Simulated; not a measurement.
# AgCrSe2, PBE: a self-consistent calculation at fixed positions

Program: an electronic-structure code (development build), plane waves with its own PAW datasets. The cell matches entry 9012117 of the Crystallography Open Database, at 1.049 times its volume per atom.

## Input

Lengths are in Å, energies in eV and positions fractional. Keys for the starting density, mixing and convergence are left out.

```yaml
crystal:
  lattice:
    - [1.870276, 3.23941, 0.0]
    - [-1.870276, 3.23941, 0.0]
    - [-1.870276, 1.0798, 7.184574]
  atoms:
    - { symbol: Ag, position: [0.1529, 0.6942, 0.4587] }
    - { symbol: Cr, position: [0.0, 0.0, 0.0] }
    - { symbol: Se, position: [0.2694, 0.4612, 0.8082] }
    - { symbol: Se, position: [0.7335, 0.533, 0.2005] }
kpoints:
  mp_grid: { grid: [6, 6, 3], shift: [0.0, 0.0, 0.0] }
magnetization:
  spin_polarized: false
scf:
  occupations: { method: fermi_dirac }
  lower_state_search: "off"
hamiltonian:
  pseudopotentials: { kind: paw }
  xc: pbe
basis:
  ecutwfc: 420
```

## Result

- Free energy: -21906.5755 eV per cell, -5476.6439 eV per atom (its zero depends on the PAW datasets)
- Energy extrapolated to zero smearing: -21906.4615 eV per cell
- Valence electrons: 65
- k-points at the start of the run: 34
- Spin: not polarised

Electrons near each atom are the smooth valence density's integral over a sphere (radii in Å: Ag 1.40, Cr 1.40, Se 1.40). The spheres may overlap, only waves up to 11 Å⁻¹ are summed, and the values aren't ionic charges.

| Atom | Electrons |
|---|---|
| Ag 1 | 17.93 |
| Cr 2 | 13.21 |
| Se 3 | 15.09 |
| Se 4 | 15.07 |

Long-wave Fourier components of the smooth valence density, as its integral over the cell times exp(-iG·r), in electrons:

| h k l | d, Å | Re | Im |
|---|---|---|---|
| 0 0 1 | 7.185 | 5.75 | -4.74 |
| 0 0 2 | 3.592 | 3.85 | 8.03 |
| 0 1 1 | 3.203 | 14.8 | -10.8 |
| 1 0 0 | 3.203 | 14.8 | -10.8 |
| 1 1 0 | 3.203 | 14.8 | 10.8 |
| 0 1 0 | 3.102 | -16.5 | 11.7 |
| 1 0 -1 | 3.102 | -16.5 | 11.7 |
| 1 1 1 | 3.102 | -16.5 | -11.7 |
| 0 1 2 | 2.776 | 18.2 | 7.02 |
| 1 0 1 | 2.776 | 18.2 | 7.02 |
| 1 1 -1 | 2.776 | 18.2 | -7.02 |
| 1 0 -2 | 2.590 | -1.04 | -11.7 |
| 0 1 -1 | 2.590 | -1.04 | -11.7 |
| 1 1 2 | 2.590 | -1.04 | 11.7 |

This state isn't known to be the ground state.
